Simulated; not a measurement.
# CoNbSn, a composed functional: a self-consistent calculation at fixed positions

Program: an electronic-structure code (development build), plane waves with its own PAW datasets. The cell is strained, with displaced atoms. It was generated, and needn't be a real material.

## Input

Lengths are in Å, energies in eV and positions fractional. Keys for the starting density, mixing and convergence are left out.

```yaml
crystal:
  lattice:
    - [0.093991, 3.019964, 3.032576]
    - [3.022859, 0.039542, 3.087025]
    - [2.955502, 3.007055, 0.1069]
  atoms:
    - { symbol: Co, position: [0.501156, 0.515625, 0.485584] }
    - { symbol: Nb, position: [0.987063, 0.02967, 0.994655] }
    - { symbol: Sn, position: [0.27388, 0.209394, 0.209872] }
kpoints:
  mp_grid: { grid: [5, 5, 5], shift: [0.0, 0.5, 0.0] }
magnetization:
  spin_polarized: false
scf:
  occupations: { method: gaussian, width: 0.0306 }
  lower_state_search: "off"
hamiltonian:
  pseudopotentials: { kind: paw }
  xc: { exchange: { rpw86: 0.42, rpbe: 0.58 }, correlation: pbesol }
basis:
  ecutwfc: 420
```

## Result

- Free energy: -15781.6637 eV per cell, -5260.5546 eV per atom (its zero depends on the PAW datasets)
- Energy extrapolated to zero smearing: -15781.6633 eV per cell
- Valence electrons: 44
- k-points at the start of the run: 63
- Spin: not polarised

Electrons near each atom are the smooth valence density's integral over a sphere (radii in Å: Co 1.39, Nb 1.40, Sn 1.40). The spheres may overlap, only waves up to 11 Å⁻¹ are summed, and the values aren't ionic charges.

| Atom | Electrons |
|---|---|
| Co 1 | 16.82 |
| Nb 2 | 11.52 |
| Sn 3 | 13.05 |

Long-wave Fourier components of the smooth valence density, as the integral over the cell of the density times exp(-iG·r), in electrons:

| h k l | d, Å | Re | Im |
|---|---|---|---|
| 1 1 1 | 3.534 | -8.96 | 8.32 |
| 0 1 0 | 3.473 | -3.42 | -9.01 |
| 1 0 0 | 3.387 | -7.13 | -8.15 |
| 0 0 1 | 3.369 | -3.44 | -9.62 |
| 1 1 0 | 3.003 | 11.1 | -2.92 |
| 1 0 1 | 2.993 | 11.1 | 1.00 |
| 0 1 1 | 2.939 | 12.0 | -5.07 |
| 1 2 1 | 2.159 | 19.0 | 1.05 |
| 2 1 1 | 2.138 | 19.8 | 0.97 |
| 1 1 2 | 2.106 | 18.6 | 3.77 |
| 0 1 -1 | 2.102 | 19.4 | -2.76 |
| 1 -1 0 | 2.088 | 18.9 | -0.21 |
| 1 0 -1 | 2.046 | 18.5 | -2.86 |
| 2 2 1 | 1.845 | -3.67 | -3.55 |

This state isn't known to be the ground state. Spin polarisation was switched off, and a magnetic state may lie much lower.
